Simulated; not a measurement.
# Y2C4, r2SCAN: a self-consistent calculation at fixed positions

Program: an electronic-structure code (development build), plane waves with its own PAW datasets. The cell is strained, with displaced atoms. It was generated, and needn't be a real material.

## Input

Lengths are in Å, energies in eV and positions fractional. Keys for the starting density, mixing and convergence are left out.

```yaml
crystal:
  lattice:
    - [-1.831855, 1.807296, 3.07527]
    - [3.496804, -0.028985, -0.081955]
    - [1.773886, 5.307472, -3.041729]
  atoms:
    - { symbol: "Y", position: [0.997998, 0.008172, 0.994849] }
    - { symbol: "Y", position: [0.531268, 0.015359, 0.500651] }
    - { symbol: C, position: [0.105628, 0.337326, 0.276669] }
    - { symbol: C, position: [0.578326, 0.405772, 0.823075] }
    - { symbol: C, position: [0.399829, 0.609017, 0.196055] }
    - { symbol: C, position: [0.908999, 0.601948, 0.675514] }
kpoints:
  mp_grid: { grid: [5, 6, 3], shift: [0.0, 0.0, 0.0] }
magnetization:
  spin_polarized: false
scf:
  occupations: { method: fermi_dirac }
  lower_state_search: "off"
hamiltonian:
  pseudopotentials: { kind: paw }
  xc: r2scan
basis:
  ecutwfc: 500
```

## Result

- Free energy: -8726.2402 eV per cell, -1454.3734 eV per atom (its zero depends on the PAW datasets)
- Energy extrapolated to zero smearing: -8726.2168 eV per cell
- Valence electrons: 38
- k-points at the start of the run: 46
- Spin: not polarised

Electrons near each atom are the smooth valence density's integral over a sphere (radii in Å: Y 1.40, C 1.06). The spheres may overlap, only waves up to 11 Å⁻¹ are summed, and the values aren't ionic charges.

| Atom | Electrons |
|---|---|
| Y 1 | 9.15 |
| Y 2 | 9.03 |
| C 3 | 4.68 |
| C 4 | 4.00 |
| C 5 | 4.64 |
| C 6 | 4.01 |

Long-wave Fourier components of the smooth valence density, as its integral over the cell times exp(-iG·r), in electrons:

| h k l | d, Å | Re | Im |
|---|---|---|---|
| 0 0 1 | 6.108 | 0.58 | -0.12 |
| 1 0 0 | 3.521 | -0.01 | 0.75 |
| 1 -1 0 | 3.088 | 1.29 | 1.36 |
| 1 -1 -1 | 3.087 | 3.26 | 0.77 |
| 1 0 1 | 3.078 | 2.81 | -1.30 |
| 0 0 2 | 3.054 | 3.65 | -0.48 |
| 1 0 -1 | 3.023 | 12.3 | -1.29 |
| 0 1 1 | 2.991 | -1.06 | -0.48 |
| 0 1 0 | 2.966 | 3.54 | -1.22 |
| 1 -1 1 | 2.513 | 16.2 | -0.16 |
| 1 -1 -2 | 2.511 | -1.17 | -2.04 |
| 0 1 2 | 2.473 | 15.2 | 0.82 |
| 0 1 -1 | 2.432 | 0.22 | 0.04 |
| 1 0 2 | 2.331 | -0.24 | 0.91 |

This state isn't known to be the ground state.
